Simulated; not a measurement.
# Cd3Ru3Cl3, PBE: a self-consistent calculation at fixed positions

Program: an electronic-structure code (development build), plane waves with its own PAW datasets. The cell is a known structure type with other elements put in, then strained and with its atoms displaced. It was generated, and needn't be a real material.

## Input

Lengths are in Å, energies in eV and positions fractional. Keys for the starting density, mixing and convergence are left out.

```yaml
crystal:
  lattice:
    - [7.402417, -0.010762, 0.014125]
    - [-3.710529, 6.432767, 0.077792]
    - [0.007835, 0.054348, 4.091612]
  atoms:
    - { symbol: Cd, position: [0.595685, 0.003228, 0.491354] }
    - { symbol: Cd, position: [0.430992, 0.416462, 0.50834] }
    - { symbol: Cd, position: [0.981243, 0.579503, 0.491597] }
    - { symbol: Ru, position: [0.255379, 0.015846, 0.980385] }
    - { symbol: Ru, position: [0.715661, 0.749701, 0.991063] }
    - { symbol: Ru, position: [0.014881, 0.259664, 0.032135] }
    - { symbol: Cl, position: [0.991571, 0.982885, 0.502691] }
    - { symbol: Cl, position: [0.349074, 0.672489, 0.996325] }
    - { symbol: Cl, position: [0.652194, 0.336781, 0.989424] }
kpoints:
  mp_grid: { grid: [3, 3, 5], shift: [0.5, 0.5, 0.5] }
magnetization:
  spin_polarized: false
scf:
  occupations: { method: fermi_dirac }
  lower_state_search: "off"
hamiltonian:
  pseudopotentials: { kind: paw }
  xc: pbe
basis:
  ecutwfc: 420
```

## Result

- Free energy: -45630.9095 eV per cell, -5070.1011 eV per atom (its zero depends on the PAW datasets)
- Energy extrapolated to zero smearing: -45630.7225 eV per cell
- Valence electrons: 129
- k-points at the start of the run: 23
- Spin: not polarised

Electrons near each atom are the smooth valence density's integral over a sphere (radii in Å: Cd 1.40, Ru 1.40, Cl 1.28). The spheres may overlap, only waves up to 11 Å⁻¹ are summed, and the values aren't ionic charges.

| Atom | Electrons |
|---|---|
| Cd 1 | 18.55 |
| Cd 2 | 18.57 |
| Cd 3 | 18.54 |
| Ru 4 | 14.63 |
| Ru 5 | 14.72 |
| Ru 6 | 14.59 |
| Cl 7 | 6.13 |
| Cl 8 | 6.19 |
| Cl 9 | 6.17 |

Long-wave Fourier components of the smooth valence density, as its integral over the cell times exp(-iG·r), in electrons:

| h k l | d, Å | Re | Im |
|---|---|---|---|
| 0 1 0 | 6.426 | -0.17 | -1.34 |
| 1 -1 0 | 6.423 | 4.33 | 0.43 |
| 1 0 0 | 6.406 | -3.73 | 3.44 |
| 0 0 1 | 4.090 | -7.06 | -0.62 |
| 1 -2 0 | 3.712 | -12.6 | 7.70 |
| 1 1 0 | 3.703 | -19.0 | 2.40 |
| 2 -1 0 | 3.701 | -21.5 | -7.96 |
| 0 1 1 | 3.493 | 11.1 | 0.02 |
| 1 0 1 | 3.474 | 11.1 | -8.55 |
| 1 -1 -1 | 3.466 | 10.1 | 1.48 |
| 1 -1 1 | 3.435 | 17.2 | 6.65 |
| 1 0 -1 | 3.422 | 8.55 | -1.88 |
| 0 1 -1 | 3.410 | 14.5 | -1.12 |
| 0 2 0 | 3.213 | 18.0 | -0.05 |

This state isn't known to be the ground state.
